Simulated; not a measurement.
# HgCu2I4, B3LYP: a self-consistent calculation at fixed positions

Program: an electronic-structure code (development build), plane waves with its own PAW datasets. The cell is a known structure type with other elements put in, then strained and with its atoms displaced. It was generated, and needn't be a real material.

## Input

Lengths are in Å, energies in eV and positions fractional. Keys for the starting density, mixing and convergence are left out.

```yaml
crystal:
  lattice:
    - [6.082613, -0.094212, 0.078084]
    - [-0.094212, 6.333829, -0.073599]
    - [0.078084, -0.073599, 6.044567]
  atoms:
    - { symbol: Hg, position: [0.999244, 0.001345, 0.977326] }
    - { symbol: Cu, position: [0.011758, 0.504805, 0.493098] }
    - { symbol: Cu, position: [0.517667, 0.996082, 0.516085] }
    - { symbol: I, position: [0.265473, 0.257678, 0.242886] }
    - { symbol: I, position: [0.298241, 0.745746, 0.771289] }
    - { symbol: I, position: [0.737291, 0.751549, 0.246719] }
    - { symbol: I, position: [0.743659, 0.272192, 0.760744] }
kpoints:
  mp_grid: { grid: [2, 2, 2], shift: [0, 0, 0] }
magnetization:
  spin_polarized: false
scf:
  occupations: { method: fermi_dirac, width: 0.0157 }
hamiltonian:
  pseudopotentials: { kind: paw }
  xc: b3lyp
basis:
  ecutwfc: 420
```

## Result

The hybrid ran on the mesh above. Its free energy and density were then corrected to a 3×3×3 mesh, by adding the change that a BLYP run showed between the two meshes.

- Free energy: -57208.4600 eV per cell, -8172.6371 eV per atom (its zero depends on the PAW datasets)
- Valence electrons: 126
- k-points at the start of the run: 8
- Spin: not polarised

Electrons near each atom are the smooth valence density's integral over a sphere (radii in Å: Hg 1.40, Cu 1.40, I 1.40). The spheres may overlap, only waves up to 11 Å⁻¹ are summed, and the values aren't ionic charges.

| Atom | Electrons |
|---|---|
| Hg 1 | 18.62 |
| Cu 2 | 18.26 |
| Cu 3 | 18.41 |
| I 4 | 15.14 |
| I 5 | 15.17 |
| I 6 | 15.16 |
| I 7 | 15.16 |

Long-wave Fourier components of the smooth valence density, as the integral over the cell of the density times exp(-iG·r), in electrons:

| h k l | d, Å | Re | Im |
|---|---|---|---|
| 0 1 0 | 6.330 | 14.6 | 0.95 |
| 1 0 0 | 6.079 | 10.0 | 1.38 |
| 0 0 1 | 6.042 | -13.9 | 3.29 |
| 1 -1 0 | 4.452 | -16.4 | 5.65 |
| 0 1 -1 | 4.422 | 15.4 | -3.48 |
| 1 0 1 | 4.340 | 13.7 | -3.82 |
| 0 1 1 | 4.321 | 15.2 | 2.50 |
| 1 1 0 | 4.321 | -17.7 | -0.76 |
| 1 0 -1 | 4.232 | 15.3 | 0.59 |
| 1 -1 1 | 3.645 | 42.5 | -47.1 |
| 1 -1 -1 | 3.526 | 44.8 | 41.5 |
| 1 1 1 | 3.518 | 51.3 | 42.7 |
| 1 1 -1 | 3.511 | 41.2 | -49.5 |
| 0 2 0 | 3.165 | 1.06 | 3.24 |

This state isn't known to be the ground state.
